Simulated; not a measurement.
# SbTi2, PBE: a self-consistent calculation at fixed positions

Program: an electronic-structure code (development build), plane waves with its own PAW datasets. The cell is a known structure type with other elements put in, at an estimated volume. It was generated, and needn't be a real material.

## Input

Lengths are in Å, energies in eV and positions fractional. Keys for the starting density, mixing and convergence are left out.

```yaml
crystal:
  lattice:
    - [0.0, 2.981727, 2.981727]
    - [2.981727, 0.0, 2.981727]
    - [2.981727, 2.981727, 0.0]
  atoms:
    - { symbol: Sb, position: [0.0, 0.0, 0.0] }
    - { symbol: Ti, position: [0.25, 0.25, 0.25] }
    - { symbol: Ti, position: [0.75, 0.75, 0.75] }
kpoints:
  mp_grid: { grid: [5, 5, 5], shift: [0.0, 0.0, 0.0] }
magnetization:
  spin_polarized: false
scf:
  occupations: { method: cold, width: 0.0131 }
  lower_state_search: "off"
hamiltonian:
  pseudopotentials: { kind: paw }
  xc: pbe
basis:
  ecutwfc: 420
```

## Result

- Free energy: -11483.1411 eV per cell, -3827.7137 eV per atom (its zero depends on the PAW datasets)
- Energy extrapolated to zero smearing: -11483.1411 eV per cell
- Valence electrons: 39
- k-points at the start of the run: 10
- Spin: not polarised

Electrons near each atom are the smooth valence density's integral over a sphere (radii in Å: Sb 1.40, Ti 1.40). The spheres may overlap, only waves up to 11 Å⁻¹ are summed, and the values aren't ionic charges.

| Atom | Electrons |
|---|---|
| Sb 1 | 13.86 |
| Ti 2 | 11.26 |
| Ti 3 | 11.26 |

Long-wave Fourier components of the smooth valence density, as its integral over the cell times exp(-iG·r), in electrons:

| h k l | d, Å | Re | Im |
|---|---|---|---|
| 0 0 1 | 3.443 | 9.89 | 0.00 |
| 0 1 0 | 3.443 | 9.89 | 0.00 |
| 1 0 0 | 3.443 | 9.89 | 0.00 |
| 1 1 1 | 3.443 | 9.89 | 0.00 |
| 0 1 1 | 2.982 | -5.71 | 0.00 |
| 1 0 1 | 2.982 | -5.71 | 0.00 |
| 1 1 0 | 2.982 | -5.71 | 0.00 |
| 0 1 -1 | 2.108 | 16.6 | 0.00 |
| 1 0 -1 | 2.108 | 16.6 | 0.00 |
| 1 1 2 | 2.108 | 16.6 | 0.00 |
| 1 2 1 | 2.108 | 16.6 | 0.00 |
| 1 -1 0 | 2.108 | 16.6 | 0.00 |
| 2 1 1 | 2.108 | 16.6 | 0.00 |
| 0 1 2 | 1.798 | 4.99 | 0.00 |

This state isn't known to be the ground state.
